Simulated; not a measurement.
# Cu2I2, PBE0: a self-consistent calculation at fixed positions

Program: an electronic-structure code (development build), plane waves with its own PAW datasets. The cell matches entry 9008867 of the Crystallography Open Database, at 0.989 times its volume per atom.

## Input

Lengths are in Å, energies in eV and positions fractional. Keys for the starting density, mixing and convergence are left out.

```yaml
crystal:
  lattice:
    - [4.294182, 0.0, 0.0]
    - [-2.147091, 3.718871, 0.0]
    - [0.0, 0.0, 7.063979]
  atoms:
    - { symbol: Cu, position: [0.33333, 0.66667, 0.0], spin: 1.0 }
    - { symbol: Cu, position: [0.66666, 0.33333, 0.5], spin: 1.0 }
    - { symbol: I, position: [0.33333, 0.66667, 0.385] }
    - { symbol: I, position: [0.66666, 0.33333, 0.885] }
kpoints:
  mp_grid: { grid: [3, 3, 2], shift: [0, 0, 0] }
magnetization:
  spin_polarized: true
scf:
  occupations: { method: gaussian, width: 0.0112 }
hamiltonian:
  pseudopotentials: { kind: paw }
  xc: pbe0
basis:
  ecutwfc: 420
```

## Result

The hybrid ran on the mesh above. Its free energy and density were then corrected to a 5×5×3 mesh, by adding the change that a PBE run showed between the two meshes.

- Free energy: -28283.3364 eV per cell, -7070.8341 eV per atom (its zero depends on the PAW datasets)
- Valence electrons: 72
- k-points at the start of the run: 6
- Spin: collinear, with every site's spin moment under 0.01 μB

Electrons near each atom are the smooth valence density's integral over a sphere (radii in Å: Cu 1.40, I 1.40). The spheres may overlap, only waves up to 11 Å⁻¹ are summed, and the values aren't ionic charges.

| Atom | Electrons |
|---|---|
| Cu 1 | 18.45 |
| Cu 2 | 18.45 |
| I 3 | 15.20 |
| I 4 | 15.20 |

Long-wave Fourier components of the smooth valence density, as its integral over the cell times exp(-iG·r), in electrons:

| h k l | d, Å | Re | Im |
|---|---|---|---|
| 0 1 0 | 3.719 | -27.7 | 0.00 |
| 1 0 0 | 3.719 | -27.7 | 0.00 |
| 1 -1 0 | 3.719 | -27.7 | 0.00 |
| 0 0 2 | 3.532 | 34.1 | 22.7 |
| 0 1 1 | 3.291 | 12.5 | 12.2 |
| 0 1 -1 | 3.291 | -12.5 | 12.2 |
| 1 0 1 | 3.291 | -12.5 | -12.2 |
| 1 0 -1 | 3.291 | 12.5 | -12.2 |
| 1 -1 1 | 3.291 | 12.5 | 12.2 |
| 1 -1 -1 | 3.291 | -12.5 | 12.2 |
| 0 1 2 | 2.561 | -14.6 | -8.62 |
| 0 1 -2 | 2.561 | -14.6 | 8.62 |
| 1 0 2 | 2.561 | -14.6 | -8.62 |
| 1 0 -2 | 2.561 | -14.6 | 8.62 |

This state isn't known to be the ground state.
